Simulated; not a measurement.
# O4Bi2K3F6RhRb2, PBE: a self-consistent calculation at fixed positions

Program: an electronic-structure code (development build), plane waves with its own PAW datasets. The cell is a stack of two films. It was generated, and needn't be a real material.

## Input

Lengths are in Å, energies in eV and positions fractional. Keys for the starting density, mixing and convergence are left out.

```yaml
crystal:
  lattice:
    - [6.403996, -0.000204, -0.03883]
    - [2.697018, 5.396665, -0.02437]
    - [-0.065232, -0.016057, 10.783485]
  atoms:
    - { symbol: O, position: [0.269891, 0.126269, 0.063528] }
    - { symbol: O, position: [0.998663, 0.829559, 0.313333] }
    - { symbol: O, position: [0.434408, 0.221118, 0.372829] }
    - { symbol: O, position: [0.712419, 0.521041, 0.116526] }
    - { symbol: Bi, position: [0.304889, 0.728104, 0.04391] }
    - { symbol: Bi, position: [0.407675, 0.608005, 0.383953] }
    - { symbol: K, position: [0.029584, 0.315019, 0.272933] }
    - { symbol: K, position: [0.664848, 0.020028, 0.157858] }
    - { symbol: K, position: [0.151286, 0.536327, 0.654923] }
    - { symbol: F, position: [0.784298, 0.71307, 0.521725] }
    - { symbol: F, position: [0.970829, 0.348314, 0.796224] }
    - { symbol: F, position: [0.526363, 0.346584, 0.79475] }
    - { symbol: F, position: [0.333446, 0.719267, 0.519005] }
    - { symbol: F, position: [0.342633, 0.160024, 0.522207] }
    - { symbol: F, position: [0.973007, 0.896261, 0.791021] }
    - { symbol: Rh, position: [0.818969, 0.197744, 0.905706] }
    - { symbol: Rb, position: [0.817629, 0.188221, 0.531487] }
    - { symbol: Rb, position: [0.489846, 0.86023, 0.782847] }
kpoints:
  mp_grid: { grid: [3, 4, 2], shift: [0.5, 0.0, 0.0] }
magnetization:
  spin_polarized: false
scf:
  occupations: { method: fermi_dirac }
  lower_state_search: "off"
hamiltonian:
  pseudopotentials: { kind: paw }
  xc: pbe
basis:
  ecutwfc: 420
```

## Result

- Free energy: -49454.9805 eV per cell, -2747.4989 eV per atom (its zero depends on the PAW datasets)
- Energy extrapolated to zero smearing: -49454.7986 eV per cell
- Valence electrons: 158
- k-points at the start of the run: 14
- Spin: not polarised

Electrons near each atom are the smooth valence density's integral over a sphere (radii in Å: O 0.95, Bi 1.40, K 1.40, F 0.96, Rh 1.40, Rb 1.40). The spheres may overlap, only waves up to 11 Å⁻¹ are summed, and the values aren't ionic charges.

| Atom | Electrons |
|---|---|
| O 1 | 5.41 |
| O 2 | 5.40 |
| O 3 | 5.43 |
| O 4 | 5.39 |
| Bi 5 | 12.56 |
| Bi 6 | 14.05 |
| K 7 | 7.88 |
| K 8 | 7.90 |
| K 9 | 7.95 |
| F 10 | 6.64 |
| F 11 | 6.67 |
| F 12 | 6.67 |
| F 13 | 7.16 |
| F 14 | 6.59 |
| F 15 | 6.67 |
| Rh 16 | 15.97 |
| Rb 17 | 7.47 |
| Rb 18 | 7.45 |

Long-wave Fourier components of the smooth valence density, as its integral over the cell times exp(-iG·r), in electrons:

| h k l | d, Å | Re | Im |
|---|---|---|---|
| 0 0 1 | 10.783 | -2.69 | 3.84 |
| 1 0 0 | 5.728 | -4.57 | -3.17 |
| 0 1 0 | 5.397 | -1.53 | -4.84 |
| 0 0 2 | 5.391 | 6.91 | 12.9 |
| 1 1 0 | 5.278 | 25.0 | -1.40 |
| 1 0 -1 | 5.079 | 15.1 | 1.93 |
| 1 0 1 | 5.039 | -3.33 | 21.0 |
| 0 1 -1 | 4.832 | 3.07 | -11.1 |
| 0 1 1 | 4.820 | 19.6 | -8.09 |
| 1 1 -1 | 4.763 | 14.8 | -16.9 |
| 1 1 1 | 4.719 | 11.8 | -7.26 |
| 1 0 -2 | 3.945 | -7.82 | -9.90 |
| 1 0 2 | 3.908 | -21.4 | -6.38 |
| 0 1 -2 | 3.820 | -10.5 | 7.13 |

This state isn't known to be the ground state.
